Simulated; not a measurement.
# Ga2La, r2SCAN: a self-consistent calculation at fixed positions

Program: an electronic-structure code (development build), plane waves with its own PAW datasets. The cell matches entry 1523791 of the Crystallography Open Database, at 0.975 times its volume per atom.

## Input

Lengths are in Å, energies in eV and positions fractional. Keys for the starting density, mixing and convergence are left out.

```yaml
crystal:
  lattice:
    - [4.283826, 0.0, 0.0]
    - [-2.141913, 3.709902, 0.0]
    - [0.0, 0.0, 4.379022]
  atoms:
    - { symbol: Ga, position: [0.3333, 0.6667, 0.5] }
    - { symbol: Ga, position: [0.6666, 0.3333, 0.5] }
    - { symbol: La, position: [0.0, 0.0, 0.0] }
kpoints:
  mp_grid: { grid: [5, 5, 4], shift: [0.0, 0.0, 0.0] }
magnetization:
  spin_polarized: false
scf:
  occupations: { method: fermi_dirac, width: 0.113 }
  lower_state_search: "off"
hamiltonian:
  pseudopotentials: { kind: paw }
  xc: r2scan
basis:
  ecutwfc: 500
```

## Result

- Free energy: -13847.6735 eV per cell, -4615.8912 eV per atom (its zero depends on the PAW datasets)
- Energy extrapolated to zero smearing: -13847.6492 eV per cell
- Valence electrons: 37
- k-points at the start of the run: 27
- Spin: not polarised

Electrons near each atom are the smooth valence density's integral over a sphere (radii in Å: Ga 1.40, La 1.40). The spheres may overlap, only waves up to 11 Å⁻¹ are summed, and the values aren't ionic charges.

| Atom | Electrons |
|---|---|
| Ga 1 | 12.28 |
| Ga 2 | 12.28 |
| La 3 | 8.20 |

Long-wave Fourier components of the smooth valence density, as its integral over the cell times exp(-iG·r), in electrons:

| h k l | d, Å | Re | Im |
|---|---|---|---|
| 0 0 1 | 4.379 | -15.0 | 0.00 |
| 1 0 0 | 3.710 | -4.79 | 0.00 |
| 1 -1 0 | 3.710 | -4.79 | 0.00 |
| 0 1 0 | 3.710 | -4.78 | 0.00 |
| 1 0 1 | 2.831 | 12.4 | 0.00 |
| 1 0 -1 | 2.831 | 12.4 | 0.00 |
| 1 -1 1 | 2.831 | 12.4 | 0.00 |
| 1 -1 -1 | 2.831 | 12.4 | 0.00 |
| 0 1 1 | 2.831 | 12.4 | 0.00 |
| 0 1 -1 | 2.831 | 12.4 | 0.00 |
| 0 0 2 | 2.189 | 16.6 | 0.00 |
| 2 -1 0 | 2.142 | 16.3 | 0.01 |
| 1 1 0 | 2.142 | 16.3 | 0.00 |
| 1 -2 0 | 2.142 | 16.3 | 0.00 |

This state isn't known to be the ground state.
